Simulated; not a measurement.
# Ge2S2La2, PBE: a self-consistent calculation at fixed positions

Program: an electronic-structure code (development build), plane waves with its own PAW datasets. The cell is a known structure type with other elements put in, then strained and with its atoms displaced. It was generated, and needn't be a real material.

## Input

Lengths are in Å, energies in eV and positions fractional. Keys for the starting density, mixing and convergence are left out.

```yaml
crystal:
  lattice:
    - [4.022786, -0.031946, -0.048646]
    - [-0.031946, 3.951437, -0.001897]
    - [-0.106009, -0.004135, 8.722591]
  atoms:
    - { symbol: Ge, position: [0.025599, 0.548761, 0.653449] }
    - { symbol: Ge, position: [0.515756, 0.008477, 0.354832] }
    - { symbol: S, position: [0.95126, 0.984039, 0.966979] }
    - { symbol: S, position: [0.490197, 0.409845, 0.98535] }
    - { symbol: La, position: [0.024294, 0.487518, 0.29657] }
    - { symbol: La, position: [0.450163, 0.018396, 0.714712] }
kpoints:
  mp_grid: { grid: [5, 5, 2], shift: [0.0, 0.5, 0.5] }
magnetization:
  spin_polarized: false
scf:
  occupations: { method: fermi_dirac }
  lower_state_search: "off"
hamiltonian:
  pseudopotentials: { kind: paw }
  xc: pbe
basis:
  ecutwfc: 420
```

## Result

- Free energy: -22895.6897 eV per cell, -3815.9483 eV per atom (its zero depends on the PAW datasets)
- Energy extrapolated to zero smearing: -22895.6139 eV per cell
- Valence electrons: 62
- k-points at the start of the run: 25
- Spin: not polarised

Electrons near each atom are the smooth valence density's integral over a sphere (radii in Å: Ge 1.40, S 1.32, La 1.40). The spheres may overlap, only waves up to 11 Å⁻¹ are summed, and the values aren't ionic charges.

| Atom | Electrons |
|---|---|
| Ge 1 | 13.03 |
| Ge 2 | 13.00 |
| S 3 | 5.10 |
| S 4 | 5.10 |
| La 5 | 8.31 |
| La 6 | 8.48 |

Long-wave Fourier components of the smooth valence density, as its integral over the cell times exp(-iG·r), in electrons:

| h k l | d, Å | Re | Im |
|---|---|---|---|
| 0 0 1 | 8.721 | -9.84 | 2.23 |
| 0 0 2 | 4.360 | -10.6 | 3.58 |
| 1 0 0 | 4.021 | -0.12 | -2.60 |
| 0 1 0 | 3.951 | 1.13 | 0.02 |
| 1 0 -1 | 3.686 | -3.05 | -5.64 |
| 1 0 1 | 3.619 | 2.78 | 9.21 |
| 0 1 -1 | 3.601 | 2.88 | 3.53 |
| 0 1 1 | 3.597 | -2.70 | -8.88 |
| 1 0 -2 | 2.993 | 1.85 | 16.4 |
| 0 1 -2 | 2.930 | -2.67 | -15.9 |
| 0 1 2 | 2.926 | 4.07 | 13.3 |
| 1 0 2 | 2.921 | -3.83 | -11.5 |
| 0 0 3 | 2.907 | 27.6 | 0.05 |
| 1 -1 0 | 2.841 | -20.9 | -2.28 |

This state isn't known to be the ground state.
